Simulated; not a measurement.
# Tm2Co4, PBE: a self-consistent calculation at fixed positions

Program: an electronic-structure code (development build), plane waves with its own PAW datasets. The cell is strained, with displaced atoms. It was generated, and needn't be a real material.

## Input

Lengths are in Å, energies in eV and positions fractional. Keys for the starting density, mixing and convergence are left out.

```yaml
crystal:
  lattice:
    - [0.035576, 3.639115, 3.69686]
    - [3.577679, 0.105273, 3.627163]
    - [3.746135, 3.737875, -0.063184]
  atoms:
    - { symbol: Tm, position: [0.999615, 0.995777, 0.009993], spin: 2.0 }
    - { symbol: Tm, position: [0.248541, 0.229687, 0.268971], spin: -2.0 }
    - { symbol: Co, position: [0.614756, 0.615188, 0.616368], spin: 3.0 }
    - { symbol: Co, position: [0.116937, 0.601375, 0.646451], spin: -3.0 }
    - { symbol: Co, position: [0.617115, 0.635724, 0.111248], spin: 3.0 }
    - { symbol: Co, position: [0.626912, 0.128686, 0.635727], spin: -3.0 }
kpoints:
  mp_grid: { grid: [4, 5, 4], shift: [0.5, 0.0, 0.5] }
magnetization:
  spin_polarized: true
scf:
  occupations: { method: gaussian, width: 0.1718 }
hamiltonian:
  pseudopotentials: { kind: paw }
  xc: pbe
basis:
  ecutwfc: 420
```

## Result

- Free energy: -46328.3474 eV per cell, -7721.3912 eV per atom (its zero depends on the PAW datasets)
- Energy extrapolated to zero smearing: -46328.2022 eV per cell
- Valence electrons: 114
- k-points at the start of the run: 40
- Spin: collinear
- Total spin moment of the cell: about -7.8 μB

Electrons near each atom are the smooth valence density's integral over a sphere (radii in Å: Tm 1.40, Co 1.39). The spheres may overlap, only waves up to 11 Å⁻¹ are summed, and the values aren't ionic charges. The spin moments are the program's own, from other spheres that don't overlap.

| Atom | Electrons | Spin moment, μB |
|---|---|---|
| Tm 1 | 20.98 | -1.33 |
| Tm 2 | 20.99 | -1.34 |
| Co 3 | 16.61 | -1.44 |
| Co 4 | 16.62 | -1.46 |
| Co 5 | 16.60 | -1.36 |
| Co 6 | 16.64 | -1.55 |

Long-wave Fourier components of the smooth valence density, as its integral over the cell times exp(-iG·r), in electrons:

| h k l | d, Å | Re | Im |
|---|---|---|---|
| 0 0 1 | 4.350 | -1.69 | 3.21 |
| 1 1 1 | 4.253 | -3.88 | -1.12 |
| 1 0 0 | 4.195 | -2.30 | 1.47 |
| 0 1 0 | 4.090 | -1.20 | 0.80 |
| 1 1 0 | 3.692 | -0.61 | -2.08 |
| 0 1 1 | 3.638 | 2.76 | -0.74 |
| 1 0 1 | 3.632 | -0.10 | 0.84 |
| 1 1 2 | 2.645 | 29.1 | -10.2 |
| 1 0 -1 | 2.640 | 29.0 | 1.85 |
| 2 1 1 | 2.593 | 28.9 | -4.17 |
| 0 1 -1 | 2.585 | 27.7 | 9.35 |
| 1 2 1 | 2.546 | 28.3 | 3.06 |
| 1 -1 0 | 2.501 | 27.8 | 0.33 |
| 0 1 2 | 2.253 | 26.7 | 28.6 |

This state isn't known to be the ground state. An open f shell has many self-consistent states, and a run often ends in a higher one.
